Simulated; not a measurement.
# Sr2SbMnO6, PBEsol with spin-orbit coupling: a self-consistent calculation at fixed positions

Program: an electronic-structure code (development build), plane waves with its own PAW datasets. The cell is strained, with displaced atoms. It was generated, and needn't be a real material.

## Input

Lengths are in Å, energies in eV and positions fractional. Keys for the starting density, mixing and convergence are left out.

```yaml
crystal:
  lattice:
    - [0.101502, 5.644576, -0.004255]
    - [5.559448, 0.101502, 0.022918]
    - [2.813805, 2.876134, -4.035661]
  atoms:
    - { symbol: Sr, position: [0.292625, 0.766722, 0.467156] }
    - { symbol: Sr, position: [0.748503, 0.249754, 0.475525] }
    - { symbol: Sb, position: [0.039412, 0.012452, 0.988001] }
    - { symbol: Mn, position: [0.457492, 0.483956, 0.037888] }
    - { symbol: O, position: [0.746117, 0.745461, 0.493907] }
    - { symbol: O, position: [0.257582, 0.228907, 0.56016] }
    - { symbol: O, position: [0.255273, 0.218424, 0.979584] }
    - { symbol: O, position: [0.238861, 0.783366, 0.942265] }
    - { symbol: O, position: [0.807149, 0.750745, 0.982583] }
    - { symbol: O, position: [0.810471, 0.270625, 0.952513] }
kpoints:
  mp_grid: { grid: [4, 4, 5], shift: [0.5, 0.5, 0.5] }
magnetization:
  noncollinear: true
  spin_orbit: true
scf:
  occupations: { method: fermi_dirac }
hamiltonian:
  pseudopotentials: { kind: paw_fr }
  xc: pbesol
basis:
  ecutwfc: 420
```

## Result

- Free energy: -20628.9724 eV per cell, -2062.8972 eV per atom (its zero depends on the PAW datasets)
- Energy extrapolated to zero smearing: -20628.8145 eV per cell
- Valence electrons: 86
- k-points at the start of the run: 40
- Spin: spinor wavefunctions, with every site's spin moment under 0.01 μB

Electrons near each atom are the smooth valence density's integral over a sphere (radii in Å: Sr 1.40, Sb 1.40, Mn 1.40, O 0.95). The spheres may overlap, only waves up to 11 Å⁻¹ are summed, and the values aren't ionic charges.

| Atom | Electrons |
|---|---|
| Sr 1 | 8.03 |
| Sr 2 | 8.04 |
| Sb 3 | 16.02 |
| Mn 4 | 14.26 |
| O 5 | 5.63 |
| O 6 | 5.87 |
| O 7 | 5.94 |
| O 8 | 5.91 |
| O 9 | 5.63 |
| O 10 | 5.69 |

Long-wave Fourier components of the smooth valence density, as the integral over the cell of the density times exp(-iG·r), in electrons:

| h k l | d, Å | Re | Im |
|---|---|---|---|
| 1 0 1 | 4.631 | 7.47 | -2.30 |
| 1 0 0 | 4.624 | 0.87 | -6.39 |
| 0 1 0 | 4.598 | 1.73 | -2.06 |
| 0 1 1 | 4.563 | 1.58 | 1.71 |
| 0 0 1 | 4.045 | 20.0 | 2.13 |
| 1 1 1 | 4.033 | 20.1 | -2.27 |
| 1 -1 0 | 3.889 | 19.9 | -2.93 |
| 1 1 0 | 2.863 | 16.7 | -3.15 |
| 1 1 2 | 2.849 | 18.6 | 2.77 |
| 2 0 1 | 2.821 | 17.9 | -0.68 |
| 1 -1 1 | 2.813 | 19.3 | -2.77 |
| 1 -1 -1 | 2.794 | 16.5 | -1.72 |
| 0 2 1 | 2.778 | 18.3 | -3.02 |
| 2 1 1 | 2.436 | -1.45 | -7.02 |

A later search on this cell and these settings reached a state 187 meV per atom lower, so the state above isn't the ground state.
